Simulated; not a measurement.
# I4F4O8, revPBE: a self-consistent calculation at fixed positions

Program: an electronic-structure code (development build), plane waves with its own PAW datasets. The cell is a slab in vacuum. It was generated, and needn't be a real material.

## Input

Lengths are in Å, energies in eV and positions fractional. Keys for the starting density, mixing and convergence are left out.

```yaml
crystal:
  lattice:
    - [5.492265, 0.0, 0.0]
    - [-0.012212, 7.596743, 0.0]
    - [0.0, 0.0, 21.70804114]
  atoms:
    - { symbol: I, position: [0.641144, 0.171346, 0.55140075] }
    - { symbol: I, position: [0.437526, 0.658722, 0.57411576] }
    - { symbol: I, position: [0.918079, 0.834376, 0.42533426] }
    - { symbol: I, position: [0.107863, 0.332932, 0.45075687] }
    - { symbol: F, position: [0.364481, 0.086812, 0.59027537] }
    - { symbol: F, position: [0.708211, 0.584218, 0.53306965] }
    - { symbol: F, position: [0.19165, 0.912655, 0.46478175] }
    - { symbol: F, position: [0.834222, 0.413654, 0.40722578] }
    - { symbol: O, position: [0.462685, 0.244285, 0.48496254] }
    - { symbol: O, position: [0.562947, 0.745019, 0.39155997] }
    - { symbol: O, position: [0.110933, 0.759987, 0.60844003] }
    - { symbol: O, position: [0.978325, 0.250711, 0.51803635] }
    - { symbol: O, position: [0.691505, 0.955267, 0.52644351] }
    - { symbol: O, position: [0.382489, 0.456393, 0.59598117] }
    - { symbol: O, position: [0.847957, 0.041993, 0.40377401] }
    - { symbol: O, position: [0.181581, 0.55991, 0.4725987] }
kpoints:
  mp_grid: { grid: [4, 3, 1], shift: [0.0, 0.5, 0.0] }
magnetization:
  spin_polarized: false
scf:
  occupations: { method: fermi_dirac }
  lower_state_search: "off"
hamiltonian:
  pseudopotentials: { kind: paw }
  xc: revpbe
efield:
  axis: 3
  dipole_correction: true
basis:
  ecutwfc: 420
```

## Result

- Free energy: -37838.5366 eV per cell, -2364.9085 eV per atom (its zero depends on the PAW datasets)
- Energy extrapolated to zero smearing: -37838.4626 eV per cell
- Valence electrons: 144
- k-points at the start of the run: 7
- Spin: not polarised

Electrons near each atom are the smooth valence density's integral over a sphere (radii in Å: I 1.40, F 0.96, O 0.95). The spheres may overlap, only waves up to 11 Å⁻¹ are summed, and the values aren't ionic charges.

| Atom | Electrons |
|---|---|
| I 1 | 16.13 |
| I 2 | 16.17 |
| I 3 | 15.90 |
| I 4 | 16.01 |
| F 5 | 6.76 |
| F 6 | 6.81 |
| F 7 | 6.79 |
| F 8 | 6.73 |
| O 9 | 5.76 |
| O 10 | 5.34 |
| O 11 | 5.39 |
| O 12 | 5.88 |
| O 13 | 5.77 |
| O 14 | 5.89 |
| O 15 | 5.80 |
| O 16 | 5.67 |

Long-wave Fourier components of the smooth valence density, as the integral over the cell of the density times exp(-iG·r), in electrons:

| h k l | d, Å | Re | Im |
|---|---|---|---|
| 0 0 1 | 21.708 | -130 | 0.04 |
| 0 0 2 | 10.854 | 92.2 | -0.17 |
| 0 1 0 | 7.597 | -0.38 | 0.20 |
| 0 0 3 | 7.236 | -44.0 | 0.39 |
| 0 1 1 | 7.170 | 1.05 | -0.58 |
| 0 1 -1 | 7.170 | -0.33 | 5.24 |
| 0 1 2 | 6.224 | -1.54 | -4.11 |
| 0 1 -2 | 6.224 | 0.95 | -13.0 |
| 1 0 0 | 5.492 | -0.52 | 3.39 |
| 0 0 4 | 5.427 | 0.20 | -0.64 |
| 1 0 1 | 5.324 | 9.16 | -22.6 |
| 1 0 -1 | 5.324 | -9.02 | 16.5 |
| 0 1 3 | 5.239 | 1.81 | 11.3 |
| 0 1 -3 | 5.239 | -1.36 | 19.2 |

This state isn't known to be the ground state.
